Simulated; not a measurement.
# RbBH4, HSE06: a self-consistent calculation at fixed positions

Program: an electronic-structure code (development build), plane waves with its own PAW datasets. The cell is strained, with displaced atoms. It was generated, and needn't be a real material.

## Input

Lengths are in Å, energies in eV and positions fractional. Keys for the starting density, mixing and convergence are left out.

```yaml
crystal:
  lattice:
    - [2.7607, 2.645886, -0.001339]
    - [2.717785, -2.601019, -0.010227]
    - [0.008425, -0.006768, -3.991987]
  atoms:
    - { symbol: Rb, position: [0.043348, 0.019613, 0.006343] }
    - { symbol: B, position: [0.480236, 0.511291, 0.483331] }
    - { symbol: H, position: [0.528731, 0.277308, 0.682202] }
    - { symbol: H, position: [0.475852, 0.745612, 0.648895] }
    - { symbol: H, position: [0.259232, 0.51037, 0.319166] }
    - { symbol: H, position: [0.72923, 0.47032, 0.315029] }
kpoints:
  mp_grid: { grid: [3, 3, 3], shift: [0, 0, 0] }
magnetization:
  spin_polarized: false
scf:
  occupations: { method: fermi_dirac }
hamiltonian:
  pseudopotentials: { kind: paw }
  xc: hse06
basis:
  ecutwfc: 420
```

## Result

The hybrid ran on the mesh above. Its free energy and density were then corrected to a 5×5×5 mesh, by adding the change that a PBE run showed between the two meshes.

- Free energy: -3490.3844 eV per cell, -581.7307 eV per atom (its zero depends on the PAW datasets)
- Valence electrons: 16
- k-points at the start of the run: 14
- Spin: not polarised

Electrons near each atom are the smooth valence density's integral over a sphere (radii in Å: Rb 1.40, B 1.15, H 0.66). The spheres may overlap, only waves up to 11 Å⁻¹ are summed, and the values aren't ionic charges.

| Atom | Electrons |
|---|---|
| Rb 1 | 7.53 |
| B 2 | 4.03 |
| H 3 | 0.82 |
| H 4 | 0.89 |
| H 5 | 0.92 |
| H 6 | 0.84 |

Long-wave Fourier components of the smooth valence density, as its integral over the cell times exp(-iG·r), in electrons:

| h k l | d, Å | Re | Im |
|---|---|---|---|
| 0 0 1 | 3.992 | 1.93 | -0.54 |
| 1 0 0 | 3.820 | 1.39 | -1.68 |
| 0 1 0 | 3.758 | 1.50 | -0.60 |
| 1 0 1 | 2.761 | 5.55 | -1.87 |
| 1 0 -1 | 2.759 | 5.68 | 0.27 |
| 0 1 1 | 2.744 | 5.54 | 0.48 |
| 1 1 0 | 2.739 | 5.35 | -1.34 |
| 0 1 -1 | 2.729 | 5.51 | -1.77 |
| 1 -1 0 | 2.623 | 4.49 | -0.27 |
| 1 1 1 | 2.263 | 1.33 | -1.10 |
| 1 1 -1 | 2.254 | 1.37 | -0.80 |
| 1 -1 -1 | 2.196 | 1.67 | -0.44 |
| 1 -1 1 | 2.189 | 1.78 | -0.84 |
| 0 0 2 | 1.996 | 1.30 | -0.12 |

This state isn't known to be the ground state.
